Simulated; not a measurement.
# Hf2AlB2, a composed functional: a self-consistent calculation at fixed positions

Program: an electronic-structure code (development build), plane waves with its own PAW datasets. The cell is a known structure type with other elements put in, then strained and with its atoms displaced. It was generated, and needn't be a real material.

## Input

Lengths are in Å, energies in eV and positions fractional. Keys for the starting density, mixing and convergence are left out.

```yaml
crystal:
  lattice:
    - [3.137598, 0.006164, -0.012207]
    - [1.557142, -5.906937, -0.017883]
    - [0.012103, -0.006175, -3.112462]
  atoms:
    - { symbol: Hf, position: [0.168943, 0.689967, 0.997048] }
    - { symbol: Hf, position: [0.878784, 0.278338, 0.973143] }
    - { symbol: Al, position: [0.543549, 0.983608, 0.527453] }
    - { symbol: B, position: [0.257869, 0.42324, 0.518527] }
    - { symbol: B, position: [0.720718, 0.576236, 0.485763] }
kpoints:
  mp_grid: { grid: [4, 2, 4], shift: [0, 0, 0] }
magnetization:
  spin_polarized: false
scf:
  occupations: { method: cold, width: 0.1238 }
hamiltonian:
  pseudopotentials: { kind: paw }
  xc:
    exchange: pbe
    correlation: pbe
    exx: { coeff: 0.379, omega: 0.222 }
basis:
  ecutwfc: 420
```

## Result

The hybrid ran on the mesh above. Its free energy and density were then corrected to a 6×3×6 mesh, by adding the change that a PBE run showed between the two meshes.

- Free energy: -32295.7889 eV per cell, -6459.1578 eV per atom (its zero depends on the PAW datasets)
- Valence electrons: 61
- k-points at the start of the run: 20
- Spin: not polarised

Electrons near each atom are the smooth valence density's integral over a sphere (radii in Å: Hf 1.40, Al 1.40, B 1.15). The spheres may overlap, only waves up to 11 Å⁻¹ are summed, and the values aren't ionic charges.

| Atom | Electrons |
|---|---|
| Hf 1 | 24.80 |
| Hf 2 | 24.64 |
| Al 3 | 2.51 |
| B 4 | 3.60 |
| B 5 | 3.56 |

Long-wave Fourier components of the smooth valence density, as its integral over the cell times exp(-iG·r), in electrons:

| h k l | d, Å | Re | Im |
|---|---|---|---|
| 0 1 0 | 5.910 | -15.1 | -1.06 |
| 0 0 1 | 3.112 | 31.9 | 3.52 |
| 1 0 0 | 3.035 | 20.5 | -3.11 |
| 1 1 0 | 3.030 | 19.1 | -1.01 |
| 0 2 0 | 2.955 | -26.7 | -5.72 |
| 0 1 1 | 2.758 | -4.55 | -1.25 |
| 0 1 -1 | 2.749 | -9.66 | -0.12 |
| 1 -1 0 | 2.459 | -25.9 | 7.05 |
| 1 2 0 | 2.450 | -26.5 | -1.25 |
| 1 1 1 | 2.180 | 17.6 | 0.79 |
| 1 0 1 | 2.180 | 14.9 | -0.78 |
| 1 0 -1 | 2.166 | 17.0 | -4.24 |
| 1 1 -1 | 2.162 | 14.4 | -1.91 |
| 0 2 1 | 2.147 | -23.1 | -6.67 |

This state isn't known to be the ground state.
